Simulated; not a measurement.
# CdAs2H6, r2SCAN: a self-consistent calculation at fixed positions

Program: an electronic-structure code (development build), plane waves with its own PAW datasets. The cell is a known structure type with other elements put in, at an estimated volume. It was generated, and needn't be a real material.

## Input

Lengths are in Å, energies in eV and positions fractional. Keys for the starting density, mixing and convergence are left out.

```yaml
crystal:
  lattice:
    - [4.746647, 0.0, 0.0]
    - [-2.373324, 4.110719, 0.0]
    - [0.0, 0.0, 4.785097]
  atoms:
    - { symbol: Cd, position: [0.0, 0.0, 0.0] }
    - { symbol: As, position: [0.3333, 0.6667, 0.5] }
    - { symbol: As, position: [0.6667, 0.3333, 0.5] }
    - { symbol: H, position: [0.6243, 0.0, 0.2913] }
    - { symbol: H, position: [0.0, 0.6243, 0.2913] }
    - { symbol: H, position: [0.3757, 0.3757, 0.2913] }
    - { symbol: H, position: [0.0, 0.3757, 0.7087] }
    - { symbol: H, position: [0.3757, 0.0, 0.7087] }
    - { symbol: H, position: [0.6243, 0.6243, 0.7087] }
kpoints:
  mp_grid: { grid: [5, 5, 4], shift: [0.0, 0.0, 0.5] }
magnetization:
  spin_polarized: false
scf:
  occupations: { method: fermi_dirac }
  lower_state_search: "off"
hamiltonian:
  pseudopotentials: { kind: paw }
  xc: r2scan
basis:
  ecutwfc: 500
```

## Result

- Free energy: -18086.0150 eV per cell, -2009.5572 eV per atom (its zero depends on the PAW datasets)
- Energy extrapolated to zero smearing: -18085.9669 eV per cell
- Valence electrons: 56
- k-points at the start of the run: 30
- Spin: not polarised

Electrons near each atom are the smooth valence density's integral over a sphere (radii in Å: Cd 1.40, As 1.40, H 0.66). The spheres may overlap, only waves up to 11 Å⁻¹ are summed, and the values aren't ionic charges.

| Atom | Electrons |
|---|---|
| Cd 1 | 18.72 |
| As 2 | 14.42 |
| As 3 | 14.42 |
| H 4 | 0.66 |
| H 5 | 0.66 |
| H 6 | 0.66 |
| H 7 | 0.66 |
| H 8 | 0.66 |
| H 9 | 0.66 |

Long-wave Fourier components of the smooth valence density, as its integral over the cell times exp(-iG·r), in electrons:

| h k l | d, Å | Re | Im |
|---|---|---|---|
| 0 0 1 | 4.785 | -9.45 | 0.00 |
| 0 1 0 | 4.111 | 3.42 | 0.00 |
| 1 0 0 | 4.111 | 3.42 | 0.00 |
| 1 -1 0 | 4.111 | 3.41 | 0.00 |
| 0 1 1 | 3.118 | 24.2 | 0.00 |
| 0 1 -1 | 3.118 | 24.2 | 0.00 |
| 1 0 1 | 3.118 | 24.2 | 0.00 |
| 1 0 -1 | 3.118 | 24.2 | 0.00 |
| 1 -1 1 | 3.118 | 24.2 | 0.00 |
| 1 -1 -1 | 3.118 | 24.2 | 0.00 |
| 0 0 2 | 2.393 | 25.3 | 0.00 |
| 1 1 0 | 2.373 | 26.6 | 0.00 |
| 1 -2 0 | 2.373 | 26.6 | 0.00 |
| 2 -1 0 | 2.373 | 26.6 | 0.00 |

This state isn't known to be the ground state.
